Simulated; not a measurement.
# C2OH, a composed functional: a self-consistent calculation at fixed positions

Program: an electronic-structure code (development build), plane waves with its own PAW datasets. The system is an isolated atom, molecule or cluster in a periodic box.

## Input

Lengths are in Å, energies in eV and positions fractional. Keys for the starting density, mixing and convergence are left out.

```yaml
crystal:
  lattice:
    - [11.296184, 0.0, 0.0]
    - [0.0, 11.249667, 0.0]
    - [0.0, 0.0, 10.465544]
  atoms:
    - { symbol: C, position: [0.423770386, 0.445243437, 0.520878386], spin: 1.0 }
    - { symbol: C, position: [0.498968238, 0.526222684, 0.541784147] }
    - { symbol: O, position: [0.576229614, 0.604551309, 0.564697564] }
    - { symbol: H, position: [0.425087641, 0.395448691, 0.435302436] }
kpoints:
  mp_grid: { grid: [1, 1, 1], shift: [0, 0, 0] }
magnetization:
  spin_polarized: true
scf:
  occupations: { method: cold, width: 0.011 }
hamiltonian:
  pseudopotentials: { kind: paw }
  xc: { exchange: pbesol, correlation: pbesol, exx: { coeff: 0.216 } }
basis:
  ecutwfc: 420
```

## Result

- Free energy: -1068.7129 eV per cell, -267.1782 eV per atom (its zero depends on the PAW datasets)
- Valence electrons: 15
- k-points at the start of the run: 1
- Spin: collinear
- Total spin moment of the cell: about 1.0 μB

Electrons near each atom are the smooth valence density's integral over a sphere (radii in Å: C 1.06, O 0.95, H 0.66). The spheres may overlap, only waves up to 11 Å⁻¹ are summed, and the values aren't ionic charges. The spin moments are the program's own, from other spheres that don't overlap.

| Atom | Electrons | Spin moment, μB |
|---|---|---|
| C 1 | 4.36 | 0.11 |
| C 2 | 4.90 | 0.00 |
| O 3 | 5.77 | 0.22 |
| H 4 | 0.87 | -0.01 |

Long-wave Fourier components of the smooth valence density, as its integral over the cell times exp(-iG·r), in electrons:

| h k l | d, Å | Re | Im |
|---|---|---|---|
| 1 0 0 | 11.296 | -13.2 | 0.50 |
| 0 1 0 | 11.250 | -12.8 | 2.41 |
| 0 0 1 | 10.466 | -13.7 | 3.55 |
| 1 1 0 | 7.971 | 8.78 | -2.30 |
| 1 -1 0 | 7.971 | 13.8 | 2.02 |
| 1 0 1 | 7.677 | 11.1 | -3.48 |
| 1 0 -1 | 7.677 | 13.0 | 2.77 |
| 0 1 1 | 7.662 | 10.1 | -5.04 |
| 0 1 -1 | 7.662 | 13.2 | 0.87 |
| 1 1 1 | 6.341 | -6.02 | 3.88 |
| 1 1 -1 | 6.341 | -10.1 | -0.05 |
| 1 -1 1 | 6.341 | -13.3 | 1.43 |
| 1 -1 -1 | 6.341 | -11.9 | -5.10 |
| 2 0 0 | 5.648 | 8.79 | -1.00 |

This state isn't known to be the ground state.
